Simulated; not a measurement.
# Pt2NGa, r2SCAN: a self-consistent calculation at fixed positions

Program: an electronic-structure code (development build), plane waves with its own PAW datasets. The cell is a known structure type with other elements put in, then strained and with its atoms displaced. It was generated, and needn't be a real material.

## Input

Lengths are in Å, energies in eV and positions fractional. Keys for the starting density, mixing and convergence are left out.

```yaml
crystal:
  lattice:
    - [0.004058, 2.931374, 3.025544]
    - [3.047521, -0.004577, 3.034179]
    - [3.042575, 2.935063, 0.000369]
  atoms:
    - { symbol: Pt, position: [0.276298, 0.230127, 0.2998] }
    - { symbol: Pt, position: [0.779656, 0.716264, 0.745549] }
    - { symbol: "N", position: [0.492721, 0.463563, 0.513028] }
    - { symbol: Ga, position: [0.980439, 0.999392, 0.042189] }
kpoints:
  mp_grid: { grid: [5, 5, 5], shift: [0.0, 0.5, 0.5] }
magnetization:
  spin_polarized: false
scf:
  occupations: { method: fermi_dirac }
  lower_state_search: "off"
hamiltonian:
  pseudopotentials: { kind: paw }
  xc: r2scan
basis:
  ecutwfc: 500
```

## Result

- Free energy: -29245.2907 eV per cell, -7311.3227 eV per atom (its zero depends on the PAW datasets)
- Energy extrapolated to zero smearing: -29245.2238 eV per cell
- Valence electrons: 54
- k-points at the start of the run: 63
- Spin: not polarised

Electrons near each atom are the smooth valence density's integral over a sphere (radii in Å: Pt 1.40, N 1.02, Ga 1.40). The spheres may overlap, only waves up to 11 Å⁻¹ are summed, and the values aren't ionic charges.

| Atom | Electrons |
|---|---|
| Pt 1 | 17.04 |
| Pt 2 | 17.02 |
| N 3 | 4.41 |
| Ga 4 | 12.50 |

Long-wave Fourier components of the smooth valence density, as its integral over the cell times exp(-iG·r), in electrons:

| h k l | d, Å | Re | Im |
|---|---|---|---|
| 0 1 0 | 3.473 | 5.14 | -0.96 |
| 1 1 1 | 3.466 | 11.0 | -2.75 |
| 0 0 1 | 3.466 | 1.65 | -1.65 |
| 1 0 0 | 3.460 | 6.27 | 1.02 |
| 0 1 1 | 3.043 | -9.38 | -2.48 |
| 1 1 0 | 3.030 | -9.68 | 2.22 |
| 1 0 1 | 2.936 | -7.86 | 5.20 |
| 1 2 1 | 2.150 | 23.3 | 0.14 |
| 1 0 -1 | 2.144 | 23.0 | 2.54 |
| 1 -1 0 | 2.113 | 22.5 | -4.28 |
| 1 1 2 | 2.112 | 21.3 | -6.41 |
| 0 1 -1 | 2.111 | 22.2 | 6.80 |
| 2 1 1 | 2.105 | 22.3 | -4.06 |
| 0 2 1 | 1.830 | 7.40 | -1.73 |

This state isn't known to be the ground state.
